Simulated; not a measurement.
# Ni2SnV, PBE +U with spin-orbit coupling: a self-consistent calculation at fixed positions

Program: an electronic-structure code (development build), plane waves with its own PAW datasets. The cell is strained, with displaced atoms. It was generated, and needn't be a real material.

## Input

Lengths are in Å, energies in eV and positions fractional. Keys for the starting density, mixing and convergence are left out.

```yaml
crystal:
  lattice:
    - [-0.022769, 3.080285, 3.079301]
    - [3.072147, -0.011626, 3.068158]
    - [3.076342, 3.073337, -0.015821]
  atoms:
    - { symbol: Ni, position: [0.273562, 0.156118, 0.270381], spin: 2, spin_axis: [0.70745, 0.70676, -0.00364] }
    - { symbol: Ni, position: [0.740111, 0.702253, 0.77147], spin: -2, spin_axis: [0.70745, 0.70676, -0.00364] }
    - { symbol: Sn, position: [0.06049, 0.925773, 0.020107] }
    - { symbol: V, position: [0.532561, 0.492515, 0.520884], spin: 2, spin_axis: [0.70745, 0.70676, -0.00364] }
kpoints:
  mp_grid: { grid: [5, 5, 5], shift: [0.0, 0.0, 0.5] }
magnetization:
  noncollinear: true
  spin_orbit: true
scf:
  occupations: { method: fermi_dirac }
hamiltonian:
  pseudopotentials: { kind: paw_fr }
  xc: pbe
  hubbard:
    projectors: all-electron-ortho-atomic
    sites:
      - { species: Ni, l: d, u_eff: 2.81 }
      - { species: V, l: d, u_eff: 6.73 }
basis:
  ecutwfc: 420
```

## Result

- Free energy: -20612.3382 eV per cell, -5153.0845 eV per atom (its zero depends on the PAW datasets)
- Energy extrapolated to zero smearing: -20612.3079 eV per cell
- Valence electrons: 63
- k-points at the start of the run: 125
- Spin: spinor wavefunctions
- Total spin moment of the cell: about (1.7, 1.9, -0.7) μB

Electrons near each atom are the smooth valence density's integral over a sphere (radii in Å: Ni 1.38, Sn 1.40, V 1.40). The spheres may overlap, only waves up to 11 Å⁻¹ are summed, and the values aren't ionic charges. The spin moments are the program's own, under a smooth weight round each atom that overlaps its neighbours', so an atom can show some of a neighbour's spin and they needn't add up to the total.

| Atom | Electrons | Spin moment (x, y, z), μB |
|---|---|---|
| Ni 1 | 17.89 | 0.04, 0.04, -0.02 |
| Ni 2 | 17.89 | 0.04, 0.04, -0.02 |
| Sn 3 | 12.51 | -0.01, -0.01, 0.01 |
| V 4 | 11.98 | 1.46, 1.58, -0.63 |

Eigenvalues of the Hubbard occupation matrices (spin and orbital together):

- Ni 1 3d: 0.89 0.89 0.90 0.91 0.91 0.91 0.92 0.92 0.94 0.94
- Ni 2 3d: 0.89 0.89 0.90 0.90 0.91 0.91 0.92 0.92 0.94 0.94
- V 4 3d: 0.06 0.07 0.07 0.08 0.09 0.10 0.10 0.96 0.97 0.97

Long-wave Fourier components of the smooth valence density, as the integral over the cell of the density times exp(-iG·r), in electrons:

| h k l | d, Å | Re | Im |
|---|---|---|---|
| 1 0 0 | 3.576 | -3.49 | -1.46 |
| 0 0 1 | 3.565 | 0.20 | 0.02 |
| 0 1 0 | 3.559 | 2.96 | 5.62 |
| 1 1 1 | 3.541 | -0.77 | 1.93 |
| 0 1 1 | 3.086 | -9.86 | -6.43 |
| 1 0 1 | 3.083 | -12.0 | -2.07 |
| 1 1 0 | 3.082 | -8.88 | -11.5 |
| 1 0 -1 | 2.190 | 34.3 | 0.07 |
| 1 -1 0 | 2.187 | 29.3 | -16.2 |
| 0 1 -1 | 2.181 | 29.7 | 16.5 |
| 2 1 1 | 2.178 | 32.7 | -0.24 |
| 1 1 2 | 2.174 | 33.7 | -0.39 |
| 1 2 1 | 2.171 | 28.0 | 15.4 |
| 1 -1 -1 | 1.867 | 2.98 | -4.23 |

This state isn't known to be the ground state.
